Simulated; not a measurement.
# Ba2I2F2, RPBE: a self-consistent calculation at fixed positions

Program: an electronic-structure code (development build), plane waves with its own PAW datasets. The cell is strained, with displaced atoms. It was generated, and needn't be a real material.

## Input

Lengths are in Å, energies in eV and positions fractional. Keys for the starting density, mixing and convergence are left out.

```yaml
crystal:
  lattice:
    - [4.584074, -0.048875, -0.034365]
    - [-0.048875, 4.561265, -0.006706]
    - [-0.058791, -0.011473, 8.048324]
  atoms:
    - { symbol: Ba, position: [0.268854, 0.291597, 0.156406] }
    - { symbol: Ba, position: [0.704101, 0.726939, 0.830606] }
    - { symbol: I, position: [0.271384, 0.276719, 0.662488] }
    - { symbol: I, position: [0.714592, 0.759738, 0.363804] }
    - { symbol: F, position: [0.763025, 0.292739, 0.017317] }
    - { symbol: F, position: [0.205358, 0.742657, 0.000806] }
kpoints:
  mp_grid: { grid: [4, 4, 3], shift: [0.0, 0.0, 0.5] }
magnetization:
  spin_polarized: false
scf:
  occupations: { method: fermi_dirac }
  lower_state_search: "off"
hamiltonian:
  pseudopotentials: { kind: paw }
  xc: rpbe
basis:
  ecutwfc: 420
```

## Result

- Free energy: -28594.1235 eV per cell, -4765.6872 eV per atom (its zero depends on the PAW datasets)
- Energy extrapolated to zero smearing: -28594.1235 eV per cell
- Valence electrons: 68
- k-points at the start of the run: 26
- Spin: not polarised

Electrons near each atom are the smooth valence density's integral over a sphere (radii in Å: Ba 1.40, I 1.40, F 0.96). The spheres may overlap, only waves up to 11 Å⁻¹ are summed, and the values aren't ionic charges.

| Atom | Electrons |
|---|---|
| Ba 1 | 7.40 |
| Ba 2 | 7.39 |
| I 3 | 15.21 |
| I 4 | 15.19 |
| F 5 | 6.73 |
| F 6 | 6.73 |

Long-wave Fourier components of the smooth valence density, as the integral over the cell of the density times exp(-iG·r), in electrons:

| h k l | d, Å | Re | Im |
|---|---|---|---|
| 0 0 1 | 8.048 | 3.70 | 1.08 |
| 1 0 0 | 4.583 | -4.87 | -0.18 |
| 0 1 0 | 4.561 | -5.83 | 0.53 |
| 0 0 2 | 4.024 | -0.03 | -0.53 |
| 1 0 -1 | 4.008 | -7.93 | -1.62 |
| 0 1 -1 | 3.973 | -13.1 | -0.08 |
| 0 1 1 | 3.962 | 8.20 | -3.52 |
| 1 0 1 | 3.957 | 15.6 | -1.99 |
| 1 -1 0 | 3.268 | 17.9 | 2.12 |
| 1 1 0 | 3.199 | -17.0 | 1.16 |
| 1 0 -2 | 3.046 | 27.7 | 4.46 |
| 1 -1 -1 | 3.037 | -20.7 | -5.96 |
| 0 1 -2 | 3.022 | 25.9 | 0.07 |
| 1 -1 1 | 3.019 | -17.3 | -1.77 |

This state isn't known to be the ground state.
